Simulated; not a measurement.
# Ti2O4, r2SCAN50: a self-consistent calculation at fixed positions

Program: an electronic-structure code (development build), plane waves with its own PAW datasets. The cell matches entry 2310710 of the Crystallography Open Database, at 1.014 times its volume per atom.

## Input

Lengths are in Å, energies in eV and positions fractional. Keys for the starting density, mixing and convergence are left out.

```yaml
crystal:
  lattice:
    - [0.0, 3.889816, 0.0]
    - [3.889816, 0.0, 0.0]
    - [1.944908, 1.944908, -4.830123]
  atoms:
    - { symbol: Ti, position: [0.125, 0.875, 0.25], spin: 1.0 }
    - { symbol: Ti, position: [0.875, 0.125, 0.75], spin: 1.0 }
    - { symbol: O, position: [0.9118, 0.6618, 0.6764] }
    - { symbol: O, position: [0.6618, 0.9118, 0.1764] }
    - { symbol: O, position: [0.0882, 0.3382, 0.3236] }
    - { symbol: O, position: [0.3382, 0.0882, 0.8236] }
kpoints:
  mp_grid: { grid: [3, 3, 2], shift: [0, 0, 0] }
magnetization:
  spin_polarized: true
scf:
  occupations: { method: fermi_dirac, width: 0.1045 }
hamiltonian:
  pseudopotentials: { kind: paw }
  xc: r2scan50
basis:
  ecutwfc: 500
```

## Result

The hybrid ran on the mesh above. Its free energy and density were then corrected to a 5×5×4 mesh, by adding the change that an r2SCAN run showed between the two meshes.

- Free energy: -7284.0553 eV per cell, -1214.0092 eV per atom (its zero depends on the PAW datasets)
- Valence electrons: 48
- k-points at the start of the run: 8
- Spin: collinear, with every site's spin moment under 0.01 μB

Electrons near each atom are the smooth valence density's integral over a sphere (radii in Å: Ti 1.40, O 0.95). The spheres may overlap, only waves up to 11 Å⁻¹ are summed, and the values aren't ionic charges.

| Atom | Electrons |
|---|---|
| Ti 1 | 11.36 |
| Ti 2 | 11.36 |
| O 3 | 5.81 |
| O 4 | 5.81 |
| O 5 | 5.81 |
| O 6 | 5.81 |

Long-wave Fourier components of the smooth valence density, as its integral over the cell times exp(-iG·r), in electrons:

| h k l | d, Å | Re | Im |
|---|---|---|---|
| 0 1 0 | 3.608 | 14.3 | 0.00 |
| 0 1 1 | 3.608 | 14.3 | 0.00 |
| 1 0 0 | 3.608 | 14.3 | 0.00 |
| 1 0 1 | 3.608 | -14.3 | 0.00 |
| 0 1 2 | 2.480 | -1.15 | 0.00 |
| 0 1 -1 | 2.480 | -1.15 | 0.00 |
| 1 0 2 | 2.480 | -1.15 | 0.00 |
| 1 0 -1 | 2.480 | 1.15 | 0.00 |
| 0 0 2 | 2.415 | -20.7 | 0.00 |
| 1 1 0 | 2.390 | -2.12 | 0.00 |
| 1 1 2 | 2.390 | 2.12 | 0.00 |
| 1 -1 1 | 2.390 | 2.12 | 0.00 |
| 1 -1 -1 | 2.390 | -2.12 | 0.00 |
| 0 2 1 | 1.945 | 20.8 | 0.00 |

This state isn't known to be the ground state. A hybrid can settle in a wrong state on a partly filled d or f shell, so these values are doubtful.
